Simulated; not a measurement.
# TiBi2Cl6, r2SCAN with spin-orbit coupling: a self-consistent calculation at fixed positions

Program: an electronic-structure code (development build), plane waves with its own PAW datasets. The cell is a known structure type with other elements put in, at an estimated volume. It was generated, and needn't be a real material.

## Input

Lengths are in Å, energies in eV and positions fractional. Keys for the starting density, mixing and convergence are left out.

```yaml
crystal:
  lattice:
    - [0.0, 4.875296, 4.875296]
    - [4.875296, 0.0, 4.875296]
    - [4.875296, 4.875296, 0.0]
  atoms:
    - { symbol: Ti, position: [0.0, 0.0, 0.0] }
    - { symbol: Bi, position: [0.25, 0.25, 0.25] }
    - { symbol: Bi, position: [0.75, 0.75, 0.75] }
    - { symbol: Cl, position: [0.765, 0.235, 0.235] }
    - { symbol: Cl, position: [0.235, 0.765, 0.235] }
    - { symbol: Cl, position: [0.235, 0.765, 0.765] }
    - { symbol: Cl, position: [0.765, 0.235, 0.765] }
    - { symbol: Cl, position: [0.235, 0.235, 0.765] }
    - { symbol: Cl, position: [0.765, 0.765, 0.235] }
kpoints:
  mp_grid: { grid: [3, 3, 3], shift: [0.0, 0.0, 0.0] }
magnetization:
  noncollinear: true
  spin_orbit: true
scf:
  occupations: { method: fermi_dirac, width: 0.1027 }
hamiltonian:
  pseudopotentials: { kind: paw_fr }
  xc: r2scan
basis:
  ecutwfc: 500
```

## Result

- Free energy: -33768.0026 eV per cell, -3752.0003 eV per atom (its zero depends on the PAW datasets)
- Energy extrapolated to zero smearing: -33767.9816 eV per cell
- Valence electrons: 84
- k-points at the start of the run: 4
- Spin: spinor wavefunctions, with every site's spin moment under 0.01 μB

Electrons near each atom are the smooth valence density's integral over a sphere (radii in Å: Ti 1.40, Bi 1.40, Cl 1.28). The spheres may overlap, only waves up to 11 Å⁻¹ are summed, and the values aren't ionic charges.

| Atom | Electrons |
|---|---|
| Ti 1 | 11.33 |
| Bi 2 | 12.64 |
| Bi 3 | 12.64 |
| Cl 4 | 6.26 |
| Cl 5 | 6.26 |
| Cl 6 | 6.26 |
| Cl 7 | 6.26 |
| Cl 8 | 6.26 |
| Cl 9 | 6.26 |

Long-wave Fourier components of the smooth valence density, as its integral over the cell times exp(-iG·r), in electrons:

| h k l | d, Å | Re | Im |
|---|---|---|---|
| 0 0 1 | 5.630 | 13.2 | 0.00 |
| 0 1 0 | 5.630 | 13.2 | 0.00 |
| 1 0 0 | 5.630 | 13.2 | 0.00 |
| 1 1 1 | 5.630 | 13.2 | 0.00 |
| 0 1 1 | 4.875 | -2.09 | 0.00 |
| 1 0 1 | 4.875 | -2.09 | 0.00 |
| 1 1 0 | 4.875 | -2.09 | 0.00 |
| 0 1 -1 | 3.447 | 17.8 | 0.00 |
| 1 0 -1 | 3.447 | 17.8 | 0.00 |
| 1 1 2 | 3.447 | 17.8 | 0.00 |
| 1 -1 0 | 3.447 | 17.8 | 0.00 |
| 1 2 1 | 3.447 | 17.8 | 0.00 |
| 2 1 1 | 3.447 | 17.8 | 0.00 |
| 0 1 2 | 2.940 | 6.40 | 0.00 |

This state isn't known to be the ground state.
